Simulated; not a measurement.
# BiTl, a composed functional: a self-consistent calculation at fixed positions

Program: an electronic-structure code (development build), plane waves with its own PAW datasets. The cell is a known structure type with other elements put in, then strained and with its atoms displaced. It was generated, and needn't be a real material.

## Input

Lengths are in Å, energies in eV and positions fractional. Keys for the starting density, mixing and convergence are left out.

```yaml
crystal:
  lattice:
    - [-0.033622, 3.236451, 3.237615]
    - [3.311366, 0.013043, 3.19095]
    - [3.340508, 3.218928, -0.016098]
  atoms:
    - { symbol: Bi, position: [0.965008, 0.981317, 0.995121] }
    - { symbol: Tl, position: [0.504917, 0.517731, 0.521944] }
kpoints:
  mp_grid: { grid: [5, 5, 5], shift: [0.0, 0.5, 0.0] }
magnetization:
  spin_polarized: false
scf:
  occupations: { method: fermi_dirac, width: 0.0909 }
  lower_state_search: "off"
hamiltonian:
  pseudopotentials: { kind: paw }
  xc: { exchange: { slater: 0.36, b88: 0.64 }, correlation: pbe }
basis:
  ecutwfc: 420
```

## Result

- Free energy: -23607.2193 eV per cell, -11803.6097 eV per atom (its zero depends on the PAW datasets)
- Energy extrapolated to zero smearing: -23607.1931 eV per cell
- Valence electrons: 28
- k-points at the start of the run: 63
- Spin: not polarised

Electrons near each atom are the smooth valence density's integral over a sphere (radii in Å: Bi 1.40, Tl 1.40). The spheres may overlap, only waves up to 11 Å⁻¹ are summed, and the values aren't ionic charges.

| Atom | Electrons |
|---|---|
| Bi 1 | 12.76 |
| Tl 2 | 11.25 |

Long-wave Fourier components of the smooth valence density, as its integral over the cell times exp(-iG·r), in electrons:

| h k l | d, Å | Re | Im |
|---|---|---|---|
| 1 0 0 | 3.803 | 1.00 | 2.39 |
| 0 0 1 | 3.775 | 1.30 | 1.47 |
| 1 1 1 | 3.752 | 0.90 | 5.82 |
| 0 1 0 | 3.731 | 1.18 | 2.06 |
| 0 1 1 | 3.342 | 16.1 | -0.60 |
| 1 1 0 | 3.222 | 15.3 | 1.74 |
| 1 0 1 | 3.221 | 15.4 | 0.85 |
| 1 0 -1 | 2.342 | 10.6 | 1.60 |
| 1 -1 0 | 2.321 | 10.5 | 0.96 |
| 1 1 2 | 2.318 | 9.68 | 0.18 |
| 1 2 1 | 2.298 | 9.38 | 0.72 |
| 2 1 1 | 2.289 | 9.17 | 1.57 |
| 0 1 -1 | 2.267 | 10.1 | 0.59 |
| 1 -1 -1 | 2.015 | 0.65 | -0.47 |

This state isn't known to be the ground state.
